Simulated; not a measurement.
# AgSb2F12, a composed functional: a self-consistent calculation at fixed positions

Program: an electronic-structure code (development build), plane waves with its own PAW datasets. The cell is a slab in vacuum. It was generated, and needn't be a real material.

## Input

Lengths are in Å, energies in eV and positions fractional. Keys for the starting density, mixing and convergence are left out.

```yaml
crystal:
  lattice:
    - [5.644075, 0.0, 0.0]
    - [2.263569, 8.778536, 0.0]
    - [0.0, 0.0, 21.16193616]
  atoms:
    - { symbol: Ag, position: [0.54151, 0.489617, 0.40166457] }
    - { symbol: Sb, position: [0.151811, 0.211808, 0.45694326] }
    - { symbol: Sb, position: [0.351131, 0.714848, 0.57923674] }
    - { symbol: F, position: [0.602489, 0.170231, 0.59833543] }
    - { symbol: F, position: [0.85585, 0.77109, 0.43596715] }
    - { symbol: F, position: [0.377601, 0.355805, 0.46558133] }
    - { symbol: F, position: [0.097347, 0.576388, 0.56785689] }
    - { symbol: F, position: [0.890717, 0.119655, 0.44792748] }
    - { symbol: F, position: [0.625075, 0.819373, 0.5880569] }
    - { symbol: F, position: [0.390445, 0.041403, 0.47013534] }
    - { symbol: F, position: [0.082114, 0.904375, 0.5584467] }
    - { symbol: F, position: [0.894259, 0.417356, 0.44971267] }
    - { symbol: F, position: [0.605491, 0.513904, 0.58966158] }
    - { symbol: F, position: [0.093502, 0.240555, 0.54534686] }
    - { symbol: F, position: [0.401135, 0.684159, 0.48761026] }
kpoints:
  mp_grid: { grid: [4, 2, 1], shift: [0.0, 0.5, 0.0] }
magnetization:
  spin_polarized: false
scf:
  occupations: { method: fermi_dirac }
  lower_state_search: "off"
hamiltonian:
  pseudopotentials: { kind: paw }
  xc: { exchange: { rpw86: 0.83, b88: 0.17 }, correlation: lyp }
efield:
  axis: 3
  dipole_correction: true
basis:
  ecutwfc: 420
```

## Result

- Free energy: -30451.6898 eV per cell, -2030.1127 eV per atom (its zero depends on the PAW datasets)
- Energy extrapolated to zero smearing: -30451.4496 eV per cell
- Valence electrons: 133
- k-points at the start of the run: 4
- Spin: not polarised

Electrons near each atom are the smooth valence density's integral over a sphere (radii in Å: Ag 1.40, Sb 1.40, F 0.96). The spheres may overlap, only waves up to 11 Å⁻¹ are summed, and the values aren't ionic charges.

| Atom | Electrons |
|---|---|
| Ag 1 | 17.75 |
| Sb 2 | 13.83 |
| Sb 3 | 13.08 |
| F 4 | 6.32 |
| F 5 | 6.39 |
| F 6 | 6.65 |
| F 7 | 6.53 |
| F 8 | 6.67 |
| F 9 | 6.57 |
| F 10 | 6.71 |
| F 11 | 6.56 |
| F 12 | 6.64 |
| F 13 | 6.57 |
| F 14 | 6.67 |
| F 15 | 6.67 |

Long-wave Fourier components of the smooth valence density, as the integral over the cell of the density times exp(-iG·r), in electrons:

| h k l | d, Å | Re | Im |
|---|---|---|---|
| 0 0 1 | 21.162 | -120 | 0.68 |
| 0 0 2 | 10.581 | 84.9 | -0.20 |
| 0 1 0 | 8.778 | -18.5 | -2.29 |
| 0 1 1 | 8.109 | 3.09 | 10.3 |
| 0 1 -1 | 8.109 | 26.5 | -3.83 |
| 0 0 3 | 7.054 | -39.1 | -2.29 |
| 0 1 2 | 6.756 | 15.7 | -16.6 |
| 0 1 -2 | 6.756 | -26.2 | 4.93 |
| 0 1 3 | 5.499 | -32.1 | 18.5 |
| 0 1 -3 | 5.499 | 19.8 | -0.25 |
| 1 0 0 | 5.465 | -15.1 | -11.9 |
| 1 0 1 | 5.292 | 14.6 | 12.2 |
| 1 0 -1 | 5.292 | 7.01 | 14.0 |
| 0 0 4 | 5.290 | -4.00 | 7.08 |

This state isn't known to be the ground state.
